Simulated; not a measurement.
# Cl4Bi2Ag2S2, a composed functional: a self-consistent calculation at fixed positions

Program: an electronic-structure code (development build), plane waves with its own PAW datasets. The cell matches entry 1509234 of the Crystallography Open Database, at 1.013 times its volume per atom.

## Input

Lengths are in Å, energies in eV and positions fractional. Keys for the starting density, mixing and convergence are left out.

```yaml
crystal:
  lattice:
    - [3.988632, 0.0, 0.0]
    - [1.994316, -6.886443, 0.0]
    - [0.0, 0.0, -8.863181]
  atoms:
    - { symbol: Cl, position: [0.34378, 0.31244, 0.43785] }
    - { symbol: Cl, position: [0.65622, 0.68756, 0.93785] }
    - { symbol: Cl, position: [0.65622, 0.68756, 0.56215] }
    - { symbol: Cl, position: [0.34378, 0.31244, 0.06215] }
    - { symbol: Bi, position: [0.29152, 0.41696, 0.75] }
    - { symbol: Bi, position: [0.70848, 0.58304, 0.25] }
    - { symbol: Ag, position: [0.0, 0.0, 0.5] }
    - { symbol: Ag, position: [0.0, 0.0, 0.0] }
    - { symbol: S, position: [0.91903, 0.16194, 0.75] }
    - { symbol: S, position: [0.08097, 0.83806, 0.25] }
kpoints:
  mp_grid: { grid: [3, 2, 1], shift: [0, 0, 0] }
magnetization:
  spin_polarized: false
scf:
  occupations: { method: gaussian, width: 0.0357 }
hamiltonian:
  pseudopotentials: { kind: paw }
  xc: { exchange: pbe, correlation: pbe, exx: { coeff: 0.316 } }
basis:
  ecutwfc: 420
```

## Result

The hybrid ran on the mesh above. Its free energy and density were then corrected to a 5×3×2 mesh, by adding the change that a PBE run showed between the two meshes.

- Free energy: -46117.3228 eV per cell, -4611.7323 eV per atom (its zero depends on the PAW datasets)
- Valence electrons: 108
- k-points at the start of the run: 4
- Spin: not polarised

Electrons near each atom are the smooth valence density's integral over a sphere (radii in Å: Cl 1.28, Bi 1.40, Ag 1.40, S 1.32). The spheres may overlap, only waves up to 11 Å⁻¹ are summed, and the values aren't ionic charges.

| Atom | Electrons |
|---|---|
| Cl 1 | 6.21 |
| Cl 2 | 6.21 |
| Cl 3 | 6.21 |
| Cl 4 | 6.21 |
| Bi 5 | 12.50 |
| Bi 6 | 12.50 |
| Ag 7 | 17.98 |
| Ag 8 | 17.98 |
| S 9 | 5.38 |
| S 10 | 5.38 |

Long-wave Fourier components of the smooth valence density, as its integral over the cell times exp(-iG·r), in electrons:

| h k l | d, Å | Re | Im |
|---|---|---|---|
| 0 1 0 | 6.886 | 8.58 | 0.00 |
| 0 1 1 | 5.438 | 11.6 | 0.00 |
| 0 1 -1 | 5.438 | -11.6 | 0.00 |
| 0 0 2 | 4.432 | 16.4 | 0.00 |
| 1 0 0 | 3.831 | 20.4 | 0.00 |
| 1 1 0 | 3.831 | 20.4 | 0.00 |
| 0 1 2 | 3.727 | 36.6 | 0.00 |
| 0 1 -2 | 3.727 | 36.6 | 0.00 |
| 1 0 1 | 3.517 | 8.74 | 0.00 |
| 1 0 -1 | 3.517 | -8.74 | 0.00 |
| 1 1 1 | 3.517 | -8.74 | 0.00 |
| 1 1 -1 | 3.517 | 8.74 | 0.00 |
| 0 2 0 | 3.443 | 21.8 | 0.00 |
| 0 2 1 | 3.209 | -5.07 | 0.00 |

This state isn't known to be the ground state.
